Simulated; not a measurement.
# NbNaO3, a composed functional: a self-consistent calculation at fixed positions

Program: an electronic-structure code (development build), plane waves with its own PAW datasets. The cell is a known structure type with other elements put in, then strained and with its atoms displaced. It was generated, and needn't be a real material.

## Input

Lengths are in Å, energies in eV and positions fractional. Keys for the starting density, mixing and convergence are left out.

```yaml
crystal:
  lattice:
    - [3.932583, -0.029881, 0.033526]
    - [-0.029881, 4.06767, 0.09241]
    - [0.033526, 0.09241, 4.018328]
  atoms:
    - { symbol: Nb, position: [0.529807, 0.472789, 0.480171] }
    - { symbol: Na, position: [0.994315, 0.98804, 0.998409] }
    - { symbol: O, position: [0.551453, 0.471323, 0.978765] }
    - { symbol: O, position: [0.981664, 0.46345, 0.524687] }
    - { symbol: O, position: [0.512471, 0.977626, 0.442224] }
kpoints:
  mp_grid: { grid: [5, 5, 5], shift: [0.5, 0.5, 0.5] }
magnetization:
  spin_polarized: false
scf:
  occupations: { method: fermi_dirac }
  lower_state_search: "off"
hamiltonian:
  pseudopotentials: { kind: paw }
  xc: { exchange: r2scan, correlation: pbesol }
basis:
  ecutwfc: 500
```

## Result

- Free energy: -7776.3821 eV per cell, -1555.2764 eV per atom (its zero depends on the PAW datasets)
- Energy extrapolated to zero smearing: -7776.3821 eV per cell
- Valence electrons: 40
- k-points at the start of the run: 63
- Spin: not polarised

Electrons near each atom are the smooth valence density's integral over a sphere (radii in Å: Nb 1.40, Na 1.40, O 0.95). The spheres may overlap, only waves up to 11 Å⁻¹ are summed, and the values aren't ionic charges.

| Atom | Electrons |
|---|---|
| Nb 1 | 11.97 |
| Na 2 | 8.19 |
| O 3 | 5.79 |
| O 4 | 5.86 |
| O 5 | 5.76 |

Long-wave Fourier components of the smooth valence density, as the integral over the cell of the density times exp(-iG·r), in electrons:

| h k l | d, Å | Re | Im |
|---|---|---|---|
| 0 1 0 | 4.064 | -6.08 | -2.30 |
| 0 0 1 | 4.015 | -5.87 | -1.34 |
| 1 0 0 | 3.932 | -5.85 | 4.52 |
| 0 1 1 | 2.924 | 8.89 | -0.82 |
| 1 -1 0 | 2.848 | 7.47 | -3.11 |
| 1 0 1 | 2.834 | 8.12 | 2.11 |
| 1 1 0 | 2.804 | 8.38 | -1.79 |
| 0 1 -1 | 2.793 | 7.94 | 3.08 |
| 1 0 -1 | 2.785 | 8.03 | -2.81 |
| 1 1 1 | 2.348 | 11.8 | 2.42 |
| 1 -1 -1 | 2.345 | 11.4 | -2.09 |
| 1 -1 1 | 2.302 | 11.8 | -0.80 |
| 1 1 -1 | 2.253 | 11.1 | 0.95 |
| 0 2 0 | 2.032 | 17.8 | 5.48 |

This state isn't known to be the ground state.
